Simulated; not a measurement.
# Ti3Au, PBE with spin-orbit coupling: a self-consistent calculation at fixed positions

Program: an electronic-structure code (development build), plane waves with its own PAW datasets. The cell is a known structure type with other elements put in, at an estimated volume. It was generated, and needn't be a real material.

## Input

Lengths are in Å, energies in eV and positions fractional. Keys for the starting density, mixing and convergence are left out.

```yaml
crystal:
  lattice:
    - [3.9779, 0.0, 0.0]
    - [0.0, 3.9779, 0.0]
    - [0.0, 0.0, 3.9779]
  atoms:
    - { symbol: Ti, position: [0.0, 0.5, 0.5] }
    - { symbol: Ti, position: [0.5, 0.0, 0.5] }
    - { symbol: Ti, position: [0.5, 0.5, 0.0] }
    - { symbol: Au, position: [0.0, 0.0, 0.0] }
kpoints:
  mp_grid: { grid: [5, 5, 5], shift: [0.5, 0.5, 0.5] }
magnetization:
  noncollinear: true
  spin_orbit: true
scf:
  occupations: { method: cold, width: 0.277 }
hamiltonian:
  pseudopotentials: { kind: paw_fr }
  xc: pbe
basis:
  ecutwfc: 420
```

## Result

- Free energy: -20686.9842 eV per cell, -5171.7461 eV per atom (its zero depends on the PAW datasets)
- Energy extrapolated to zero smearing: -20686.9838 eV per cell
- Valence electrons: 55
- k-points at the start of the run: 10
- Spin: spinor wavefunctions, with every site's spin moment under 0.01 μB

Electrons near each atom are the smooth valence density's integral over a sphere (radii in Å: Ti 1.40, Au 1.40). The spheres may overlap, only waves up to 11 Å⁻¹ are summed, and the values aren't ionic charges.

| Atom | Electrons |
|---|---|
| Ti 1 | 11.09 |
| Ti 2 | 11.09 |
| Ti 3 | 11.09 |
| Au 4 | 18.17 |

Long-wave Fourier components of the smooth valence density, as its integral over the cell times exp(-iG·r), in electrons:

| h k l | d, Å | Re | Im |
|---|---|---|---|
| 0 0 1 | 3.978 | 5.37 | 0.00 |
| 0 1 0 | 3.978 | 5.37 | 0.00 |
| 1 0 0 | 3.978 | 5.37 | 0.00 |
| 0 1 1 | 2.813 | 4.11 | 0.00 |
| 0 1 -1 | 2.813 | 4.11 | 0.00 |
| 1 0 1 | 2.813 | 4.11 | 0.00 |
| 1 0 -1 | 2.813 | 4.11 | 0.00 |
| 1 1 0 | 2.813 | 4.11 | 0.00 |
| 1 -1 0 | 2.813 | 4.11 | 0.00 |
| 1 1 1 | 2.297 | 25.6 | 0.00 |
| 1 1 -1 | 2.297 | 25.6 | 0.00 |
| 1 -1 1 | 2.297 | 25.6 | 0.00 |
| 1 -1 -1 | 2.297 | 25.6 | 0.00 |
| 0 0 2 | 1.989 | 21.2 | 0.00 |

This state isn't known to be the ground state.
